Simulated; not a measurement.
# Ca4C6Li2H2, PBE: a self-consistent calculation at fixed positions

Program: an electronic-structure code (development build), plane waves with its own PAW datasets. The cell is strained, with displaced atoms. It was generated, and needn't be a real material.

## Input

Lengths are in Å, energies in eV and positions fractional. Keys for the starting density, mixing and convergence are left out.

```yaml
crystal:
  lattice:
    - [6.63694, -0.036377, 0.156715]
    - [-0.036377, 6.905571, -0.115984]
    - [0.086166, -0.063771, 3.685761]
  atoms:
    - { symbol: Ca, position: [0.183905, 0.684162, 0.524007] }
    - { symbol: Ca, position: [0.308662, 0.186496, 0.521893] }
    - { symbol: Ca, position: [0.824779, 0.313634, 0.504283] }
    - { symbol: Ca, position: [0.676479, 0.824668, 0.501148] }
    - { symbol: C, position: [0.640423, 0.150962, 0.011029] }
    - { symbol: C, position: [0.870363, 0.631634, 0.010445] }
    - { symbol: C, position: [0.347858, 0.853907, 0.020267] }
    - { symbol: C, position: [0.155839, 0.373077, 0.988468] }
    - { symbol: C, position: [0.985767, 0.50186, 0.016857] }
    - { symbol: C, position: [0.507995, 0.011931, 0.979205] }
    - { symbol: Li, position: [0.994399, 0.000226, 0.009499] }
    - { symbol: Li, position: [0.501238, 0.50404, 0.009665] }
    - { symbol: H, position: [0.009727, 0.001461, 0.48351] }
    - { symbol: H, position: [0.485916, 0.503865, 0.496309] }
kpoints:
  mp_grid: { grid: [3, 3, 5], shift: [0.5, 0.5, 0.5] }
magnetization:
  spin_polarized: false
scf:
  occupations: { method: fermi_dirac }
  lower_state_search: "off"
hamiltonian:
  pseudopotentials: { kind: paw }
  xc: pbe
basis:
  ecutwfc: 420
```

## Result

- Free energy: -9215.7328 eV per cell, -658.2666 eV per atom (its zero depends on the PAW datasets)
- Energy extrapolated to zero smearing: -9215.7327 eV per cell
- Valence electrons: 72
- k-points at the start of the run: 23
- Spin: not polarised

Electrons near each atom are the smooth valence density's integral over a sphere (radii in Å: Ca 1.40, C 1.06, Li 1.40, H 0.66). The spheres may overlap, only waves up to 11 Å⁻¹ are summed, and the values aren't ionic charges.

| Atom | Electrons |
|---|---|
| Ca 1 | 8.65 |
| Ca 2 | 8.65 |
| Ca 3 | 8.63 |
| Ca 4 | 8.58 |
| C 5 | 4.21 |
| C 6 | 4.48 |
| C 7 | 3.81 |
| C 8 | 3.96 |
| C 9 | 4.86 |
| C 10 | 4.46 |
| Li 11 | 2.88 |
| Li 12 | 2.90 |
| H 13 | 0.67 |
| H 14 | 0.66 |

Long-wave Fourier components of the smooth valence density, as its integral over the cell times exp(-iG·r), in electrons:

| h k l | d, Å | Re | Im |
|---|---|---|---|
| 0 1 0 | 6.902 | -0.32 | -0.46 |
| 1 0 0 | 6.631 | 0.54 | -0.74 |
| 1 -1 0 | 4.805 | -10.8 | 0.79 |
| 1 1 0 | 4.759 | -9.70 | 0.39 |
| 0 0 1 | 3.681 | -6.47 | 1.26 |
| 0 2 0 | 3.451 | -8.02 | -0.12 |
| 2 0 0 | 3.316 | -8.23 | 0.11 |
| 0 1 -1 | 3.295 | -1.34 | -0.01 |
| 1 0 1 | 3.284 | 1.46 | 0.29 |
| 0 1 1 | 3.204 | -0.40 | 0.19 |
| 1 0 -1 | 3.156 | -1.70 | 0.72 |
| 1 -2 0 | 3.073 | 8.04 | 1.03 |
| 1 2 0 | 3.050 | -7.44 | 0.55 |
| 1 -1 1 | 3.006 | -2.57 | -1.92 |

This state isn't known to be the ground state.
